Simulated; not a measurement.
# CrF6Mg, PBE with spin-orbit coupling: a self-consistent calculation at fixed positions

Program: an electronic-structure code (development build), plane waves with its own PAW datasets. The cell matches entry 1525281 of the Crystallography Open Database, at 1.047 times its volume per atom.

## Input

Lengths are in Å, energies in eV and positions fractional. Keys for the starting density, mixing and convergence are left out.

```yaml
crystal:
  lattice:
    - [2.58491321, 1.4924053, 4.44883314]
    - [-2.58491321, 1.4924053, 4.44883314]
    - [0.0, -2.98480045, 4.44883314]
  atoms:
    - { symbol: Cr, position: [0.0, 0.0, 0.0], spin: 3, spin_axis: [0.87489, -0.293, 0.38565] }
    - { symbol: F, position: [0.245, 0.655, 0.86] }
    - { symbol: F, position: [0.86, 0.245, 0.655] }
    - { symbol: F, position: [0.655, 0.86, 0.245] }
    - { symbol: F, position: [0.755, 0.345, 0.14] }
    - { symbol: F, position: [0.14, 0.755, 0.345] }
    - { symbol: F, position: [0.345, 0.14, 0.755] }
    - { symbol: Mg, position: [0.5, 0.5, 0.5] }
kpoints:
  mp_grid: { grid: [4, 4, 4], shift: [0.0, 0.0, 0.0] }
magnetization:
  noncollinear: true
  spin_orbit: true
scf:
  occupations: { method: fermi_dirac }
hamiltonian:
  pseudopotentials: { kind: paw_fr }
  xc: pbe
basis:
  ecutwfc: 420
```

## Result

- Free energy: -10158.2319 eV per cell, -1269.7790 eV per atom (its zero depends on the PAW datasets)
- Energy extrapolated to zero smearing: -10158.1463 eV per cell
- Valence electrons: 66
- k-points at the start of the run: 36
- Spin: spinor wavefunctions
- Total spin moment of the cell: about (1.8, -0.6, 0.8) μB

Electrons near each atom are the smooth valence density's integral over a sphere (radii in Å: Cr 1.40, F 0.96, Mg 1.40). The spheres may overlap, only waves up to 11 Å⁻¹ are summed, and the values aren't ionic charges. The spin moments are the program's own, under a smooth weight round each atom that overlaps its neighbours', so an atom can show some of a neighbour's spin and they needn't add up to the total.

| Atom | Electrons | Spin moment (x, y, z), μB |
|---|---|---|
| Cr 1 | 14.46 | 1.59, -0.53, 0.70 |
| F 2 | 6.71 | 0.10, -0.04, 0.05 |
| F 3 | 6.71 | 0.10, -0.04, 0.05 |
| F 4 | 6.71 | 0.10, -0.04, 0.05 |
| F 5 | 6.71 | 0.10, -0.04, 0.05 |
| F 6 | 6.71 | 0.10, -0.04, 0.05 |
| F 7 | 6.71 | 0.10, -0.04, 0.05 |
| Mg 8 | 9.78 | 0.00, 0.00, 0.00 |

Long-wave Fourier components of the smooth valence density, as its integral over the cell times exp(-iG·r), in electrons:

| h k l | d, Å | Re | Im |
|---|---|---|---|
| 1 1 1 | 4.449 | 5.31 | 0.00 |
| 0 0 1 | 4.245 | 4.17 | 0.00 |
| 0 1 0 | 4.245 | 4.17 | 0.00 |
| 1 0 0 | 4.245 | 4.17 | 0.00 |
| 1 1 0 | 3.718 | 25.0 | 0.00 |
| 0 1 1 | 3.718 | 25.0 | 0.00 |
| 1 0 1 | 3.718 | 25.0 | 0.00 |
| 1 2 1 | 2.675 | 9.09 | 0.00 |
| 2 1 1 | 2.675 | 9.09 | 0.00 |
| 1 1 2 | 2.675 | 9.09 | 0.00 |
| 0 1 -1 | 2.585 | 1.72 | 0.00 |
| 1 0 -1 | 2.585 | 1.72 | 0.00 |
| 1 -1 0 | 2.585 | 1.72 | 0.00 |
| 2 2 1 | 2.293 | 0.93 | 0.00 |

This state isn't known to be the ground state.
